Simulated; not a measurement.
# Mn2Sn6, r2SCAN: a self-consistent calculation at fixed positions

Program: an electronic-structure code (development build), plane waves with its own PAW datasets. The cell is a known structure type with other elements put in, at an estimated volume. It was generated, and needn't be a real material.

## Input

Lengths are in Å, energies in eV and positions fractional. Keys for the starting density, mixing and convergence are left out.

```yaml
crystal:
  lattice:
    - [5.789388, 0.0, 0.0]
    - [0.0, 5.789388, 0.0]
    - [0.0, 0.0, 5.789388]
  atoms:
    - { symbol: Mn, position: [0.0, 0.0, 0.0] }
    - { symbol: Mn, position: [0.5, 0.5, 0.5] }
    - { symbol: Sn, position: [0.25, 0.0, 0.5] }
    - { symbol: Sn, position: [0.5, 0.75, 0.0] }
    - { symbol: Sn, position: [0.75, 0.0, 0.5] }
    - { symbol: Sn, position: [0.5, 0.25, 0.0] }
    - { symbol: Sn, position: [0.0, 0.5, 0.75] }
    - { symbol: Sn, position: [0.0, 0.5, 0.25] }
kpoints:
  mp_grid: { grid: [3, 3, 3], shift: [0.5, 0.5, 0.5] }
magnetization:
  spin_polarized: false
scf:
  occupations: { method: fermi_dirac }
  lower_state_search: "off"
hamiltonian:
  pseudopotentials: { kind: paw }
  xc: r2scan
basis:
  ecutwfc: 500
```

## Result

- Free energy: -44032.4713 eV per cell, -5504.0589 eV per atom (its zero depends on the PAW datasets)
- Energy extrapolated to zero smearing: -44032.3222 eV per cell
- Valence electrons: 114
- k-points at the start of the run: 4
- Spin: not polarised

Electrons near each atom are the smooth valence density's integral over a sphere (radii in Å: Mn 1.40, Sn 1.40). The spheres may overlap, only waves up to 11 Å⁻¹ are summed, and the values aren't ionic charges.

| Atom | Electrons |
|---|---|
| Mn 1 | 13.96 |
| Mn 2 | 13.96 |
| Sn 3 | 12.16 |
| Sn 4 | 12.16 |
| Sn 5 | 12.16 |
| Sn 6 | 12.16 |
| Sn 7 | 12.16 |
| Sn 8 | 12.16 |

Long-wave Fourier components of the smooth valence density, as its integral over the cell times exp(-iG·r), in electrons:

| h k l | d, Å | Re | Im |
|---|---|---|---|
| 0 1 1 | 4.094 | 4.04 | 0.00 |
| 0 1 -1 | 4.094 | 4.04 | 0.00 |
| 1 0 1 | 4.094 | 4.04 | 0.00 |
| 1 0 -1 | 4.094 | 4.04 | 0.00 |
| 1 1 0 | 4.094 | 4.04 | 0.00 |
| 1 -1 0 | 4.094 | 4.04 | 0.00 |
| 0 0 2 | 2.895 | 36.0 | 0.00 |
| 0 2 0 | 2.895 | 36.0 | 0.00 |
| 2 0 0 | 2.895 | 36.0 | 0.00 |
| 0 1 2 | 2.589 | 28.3 | 0.00 |
| 0 1 -2 | 2.589 | 28.3 | 0.00 |
| 0 2 1 | 2.589 | -28.3 | 0.00 |
| 0 2 -1 | 2.589 | -28.3 | 0.00 |
| 1 0 2 | 2.589 | -28.3 | 0.00 |

This state isn't known to be the ground state.
